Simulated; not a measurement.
# Ca2Co2O6, a composed functional: a self-consistent calculation at fixed positions

Program: an electronic-structure code (development build), plane waves with its own PAW datasets. The cell is a known structure type with other elements put in, then strained and with its atoms displaced. It was generated, and needn't be a real material.

## Input

Lengths are in Å, energies in eV and positions fractional. Keys for the starting density, mixing and convergence are left out.

```yaml
crystal:
  lattice:
    - [3.093024, -0.030237, -0.010101]
    - [1.593929, -4.937917, -0.043193]
    - [0.023441, -0.056441, -7.12232]
  atoms:
    - { symbol: Ca, position: [0.793372, 0.492542, 0.750041] }
    - { symbol: Ca, position: [0.228785, 0.506131, 0.276319] }
    - { symbol: Co, position: [0.011091, 0.99028, 0.000209] }
    - { symbol: Co, position: [0.989676, 0.004383, 0.52157] }
    - { symbol: O, position: [0.093542, 0.831878, 0.744597] }
    - { symbol: O, position: [0.932863, 0.16024, 0.244169] }
    - { symbol: O, position: [0.404145, 0.261067, 0.543896] }
    - { symbol: O, position: [0.627145, 0.722741, 0.049651] }
    - { symbol: O, position: [0.64524, 0.747862, 0.462845] }
    - { symbol: O, position: [0.398771, 0.246131, 0.943649] }
kpoints:
  mp_grid: { grid: [6, 4, 3], shift: [0.5, 0.0, 0.0] }
magnetization:
  spin_polarized: false
scf:
  occupations: { method: fermi_dirac }
  lower_state_search: "off"
hamiltonian:
  pseudopotentials: { kind: paw }
  xc: { exchange: { rpbe: 0.11, b88: 0.89 }, correlation: pbesol }
basis:
  ecutwfc: 420
```

## Result

- Free energy: -17348.0741 eV per cell, -1734.8074 eV per atom (its zero depends on the PAW datasets)
- Energy extrapolated to zero smearing: -17347.9140 eV per cell
- Valence electrons: 90
- k-points at the start of the run: 36
- Spin: not polarised

Electrons near each atom are the smooth valence density's integral over a sphere (radii in Å: Ca 1.40, Co 1.39, O 0.95). The spheres may overlap, only waves up to 11 Å⁻¹ are summed, and the values aren't ionic charges.

| Atom | Electrons |
|---|---|
| Ca 1 | 8.74 |
| Ca 2 | 8.73 |
| Co 3 | 17.00 |
| Co 4 | 17.34 |
| O 5 | 5.67 |
| O 6 | 5.58 |
| O 7 | 5.63 |
| O 8 | 5.56 |
| O 9 | 5.61 |
| O 10 | 5.57 |

Long-wave Fourier components of the smooth valence density, as its integral over the cell times exp(-iG·r), in electrons:

| h k l | d, Å | Re | Im |
|---|---|---|---|
| 0 0 1 | 7.122 | -1.52 | 2.67 |
| 0 1 0 | 4.922 | 18.5 | 0.51 |
| 0 1 1 | 4.079 | -1.29 | 2.57 |
| 0 1 -1 | 4.020 | 3.20 | -0.97 |
| 0 0 2 | 3.561 | 20.1 | -2.25 |
| 1 1 0 | 2.967 | 19.3 | 1.00 |
| 1 0 0 | 2.934 | 21.3 | 0.71 |
| 0 1 2 | 2.906 | 30.2 | -4.00 |
| 0 1 -2 | 2.864 | 28.1 | 5.44 |
| 1 1 1 | 2.749 | 2.92 | -1.42 |
| 1 1 -1 | 2.728 | -1.48 | -3.83 |
| 1 0 1 | 2.714 | -3.10 | 0.35 |
| 1 0 -1 | 2.712 | 2.89 | -2.37 |
| 0 2 0 | 2.461 | 12.8 | -0.39 |

This state isn't known to be the ground state.
